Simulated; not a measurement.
# Yb2Rb2Al4, PBE: a self-consistent calculation at fixed positions

Program: an electronic-structure code (development build), plane waves with its own PAW datasets. The cell is a known structure type with other elements put in, at an estimated volume. It was generated, and needn't be a real material.

## Input

Lengths are in Å, energies in eV and positions fractional. Keys for the starting density, mixing and convergence are left out.

```yaml
crystal:
  lattice:
    - [4.72949, 0.0, 0.0]
    - [2.364745, -5.788071, 0.0]
    - [0.0, 0.0, -7.988228]
  atoms:
    - { symbol: Yb, position: [0.4359, 0.1282, 0.75] }
    - { symbol: Yb, position: [0.5641, 0.8718, 0.25] }
    - { symbol: Rb, position: [0.7144, 0.5712, 0.75] }
    - { symbol: Rb, position: [0.2856, 0.4288, 0.25] }
    - { symbol: Al, position: [0.151, 0.698, 0.946] }
    - { symbol: Al, position: [0.849, 0.302, 0.446] }
    - { symbol: Al, position: [0.849, 0.302, 0.054] }
    - { symbol: Al, position: [0.151, 0.698, 0.554] }
kpoints:
  mp_grid: { grid: [4, 3, 3], shift: [0.0, 0.5, 0.0] }
magnetization:
  spin_polarized: false
scf:
  occupations: { method: fermi_dirac }
  lower_state_search: "off"
hamiltonian:
  pseudopotentials: { kind: paw }
  xc: pbe
basis:
  ecutwfc: 420
```

## Result

- Free energy: -36268.1226 eV per cell, -4533.5153 eV per atom (its zero depends on the PAW datasets)
- Energy extrapolated to zero smearing: -36267.9749 eV per cell
- Valence electrons: 78
- k-points at the start of the run: 14
- Spin: not polarised

Electrons near each atom are the smooth valence density's integral over a sphere (radii in Å: Yb 1.40, Rb 1.40, Al 1.40). The spheres may overlap, only waves up to 11 Å⁻¹ are summed, and the values aren't ionic charges.

| Atom | Electrons |
|---|---|
| Yb 1 | 21.93 |
| Yb 2 | 21.93 |
| Rb 3 | 7.72 |
| Rb 4 | 7.72 |
| Al 5 | 1.85 |
| Al 6 | 1.85 |
| Al 7 | 1.85 |
| Al 8 | 1.85 |

Long-wave Fourier components of the smooth valence density, as its integral over the cell times exp(-iG·r), in electrons:

| h k l | d, Å | Re | Im |
|---|---|---|---|
| 0 1 0 | 5.788 | 14.0 | 0.00 |
| 0 1 1 | 4.687 | 21.5 | 0.00 |
| 0 1 -1 | 4.687 | -21.5 | 0.00 |
| 1 0 0 | 4.378 | -35.2 | 0.00 |
| 1 1 0 | 4.378 | -35.2 | 0.00 |
| 0 0 2 | 3.994 | -44.9 | 0.00 |
| 1 0 1 | 3.839 | 5.35 | 0.00 |
| 1 0 -1 | 3.839 | -5.35 | 0.00 |
| 1 1 1 | 3.839 | -5.34 | 0.00 |
| 1 1 -1 | 3.839 | 5.34 | 0.00 |
| 0 1 2 | 3.287 | -16.4 | 0.00 |
| 0 1 -2 | 3.287 | -16.4 | 0.00 |
| 1 2 0 | 2.990 | -8.15 | 0.00 |
| 1 -1 0 | 2.990 | -8.16 | 0.00 |

This state isn't known to be the ground state.
